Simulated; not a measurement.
# Re2AlB2, r2SCAN with spin-orbit coupling: a self-consistent calculation at fixed positions

Program: an electronic-structure code (development build), plane waves with its own PAW datasets. The cell is a known structure type with other elements put in, at an estimated volume. It was generated, and needn't be a real material.

## Input

Lengths are in Å, energies in eV and positions fractional. Keys for the starting density, mixing and convergence are left out.

```yaml
crystal:
  lattice:
    - [3.044827, 0.0, 0.0]
    - [1.522413, -5.731313, 0.0]
    - [0.0, 0.0, -2.976671]
  atoms:
    - { symbol: Re, position: [0.14596, 0.70808, 0.0], spin: 2, spin_axis: [0.0, 0.0, -1.0] }
    - { symbol: Re, position: [0.85404, 0.29192, 0.0], spin: 2, spin_axis: [0.0, 0.0, -1.0] }
    - { symbol: Al, position: [0.5, 0.0, 0.5] }
    - { symbol: B, position: [0.7068, 0.5864, 0.5] }
    - { symbol: B, position: [0.2932, 0.4136, 0.5] }
kpoints:
  mp_grid: { grid: [6, 3, 6], shift: [0.5, 0.0, 0.5] }
magnetization:
  noncollinear: true
  spin_orbit: true
scf:
  occupations: { method: cold, width: 0.0993 }
hamiltonian:
  pseudopotentials: { kind: paw_fr }
  xc: r2scan
basis:
  ecutwfc: 500
```

## Result

- Free energy: -22566.9332 eV per cell, -4513.3866 eV per atom (its zero depends on the PAW datasets)
- Energy extrapolated to zero smearing: -22566.9337 eV per cell
- Valence electrons: 39
- k-points at the start of the run: 27
- Spin: spinor wavefunctions, with every site's spin moment under 0.01 μB

Electrons near each atom are the smooth valence density's integral over a sphere (radii in Å: Re 1.40, Al 1.40, B 1.15). The spheres may overlap, only waves up to 11 Å⁻¹ are summed, and the values aren't ionic charges.

| Atom | Electrons |
|---|---|
| Re 1 | 14.25 |
| Re 2 | 14.25 |
| Al 3 | 2.63 |
| B 4 | 3.62 |
| B 5 | 3.62 |

Long-wave Fourier components of the smooth valence density, as its integral over the cell times exp(-iG·r), in electrons:

| h k l | d, Å | Re | Im |
|---|---|---|---|
| 0 1 0 | 5.731 | -8.68 | 0.00 |
| 0 0 1 | 2.977 | 13.2 | 0.00 |
| 1 1 0 | 2.943 | 8.68 | 0.00 |
| 1 0 0 | 2.943 | 8.67 | 0.00 |
| 0 2 0 | 2.866 | -11.9 | 0.00 |
| 0 1 1 | 2.642 | -2.02 | 0.00 |
| 0 1 -1 | 2.642 | -2.02 | 0.00 |
| 1 2 0 | 2.381 | -10.1 | 0.00 |
| 1 -1 0 | 2.381 | -10.1 | 0.00 |
| 1 1 1 | 2.093 | 6.20 | 0.00 |
| 1 1 -1 | 2.093 | 6.20 | 0.00 |
| 1 0 1 | 2.093 | 6.21 | 0.00 |
| 1 0 -1 | 2.093 | 6.21 | 0.00 |
| 0 2 1 | 2.064 | -8.68 | 0.00 |

This state isn't known to be the ground state.
